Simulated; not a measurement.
# LaCuGa3, a composed functional: a self-consistent calculation at fixed positions

Program: an electronic-structure code (development build), plane waves with its own PAW datasets. The cell matches entry 4344611 of the Crystallography Open Database, at 0.998 times its volume per atom.

## Input

Lengths are in Å, energies in eV and positions fractional. Keys for the starting density, mixing and convergence are left out.

```yaml
crystal:
  lattice:
    - [-2.14003172, 2.14003172, 5.21966512]
    - [2.14003172, -2.14003172, 5.21966512]
    - [2.14003172, 2.14003172, -5.21966512]
  atoms:
    - { symbol: La, position: [0.1336, 0.1336, 0.0] }
    - { symbol: Cu, position: [0.5204, 0.5204, 0.0] }
    - { symbol: Ga, position: [0.8827, 0.3827, 0.5] }
    - { symbol: Ga, position: [0.3827, 0.8827, 0.5] }
    - { symbol: Ga, position: [0.7515, 0.7515, 0.0] }
kpoints:
  mp_grid: { grid: [5, 5, 6], shift: [0.5, 0.5, 0.0] }
magnetization:
  spin_polarized: false
scf:
  occupations: { method: methfessel_paxton, width: 0.0525 }
hamiltonian:
  pseudopotentials: { kind: paw }
  xc: { exchange: r2scan, correlation: pbe }
basis:
  ecutwfc: 500
```

## Result

- Free energy: -24266.4365 eV per cell, -4853.2873 eV per atom (its zero depends on the PAW datasets)
- Energy extrapolated to zero smearing: -24266.4365 eV per cell
- Valence electrons: 69
- k-points at the start of the run: 48
- Spin: not polarised

Electrons near each atom are the smooth valence density's integral over a sphere (radii in Å: La 1.40, Cu 1.40, Ga 1.40). The spheres may overlap, only waves up to 11 Å⁻¹ are summed, and the values aren't ionic charges.

| Atom | Electrons |
|---|---|
| La 1 | 8.17 |
| Cu 2 | 18.70 |
| Ga 3 | 12.16 |
| Ga 4 | 12.16 |
| Ga 5 | 12.36 |

Long-wave Fourier components of the smooth valence density, as its integral over the cell times exp(-iG·r), in electrons:

| h k l | d, Å | Re | Im |
|---|---|---|---|
| 1 1 -1 | 5.220 | 6.78 | 10.8 |
| 0 1 0 | 3.960 | -12.1 | 8.13 |
| 0 1 -1 | 3.960 | -12.1 | 8.13 |
| 1 0 0 | 3.960 | -12.1 | 8.13 |
| 1 0 -1 | 3.960 | -12.1 | 8.13 |
| 0 0 1 | 3.026 | 9.40 | 0.00 |
| 1 -1 0 | 3.026 | 9.39 | 0.00 |
| 1 2 -2 | 2.700 | -15.7 | -5.26 |
| 1 2 -1 | 2.700 | -15.7 | -5.26 |
| 2 1 -2 | 2.700 | -15.7 | -5.26 |
| 2 1 -1 | 2.700 | -15.7 | -5.26 |
| 0 2 -1 | 2.618 | 2.79 | -23.0 |
| 1 1 0 | 2.618 | 2.80 | -23.0 |
| 1 1 -2 | 2.618 | 2.79 | -23.0 |

This state isn't known to be the ground state.
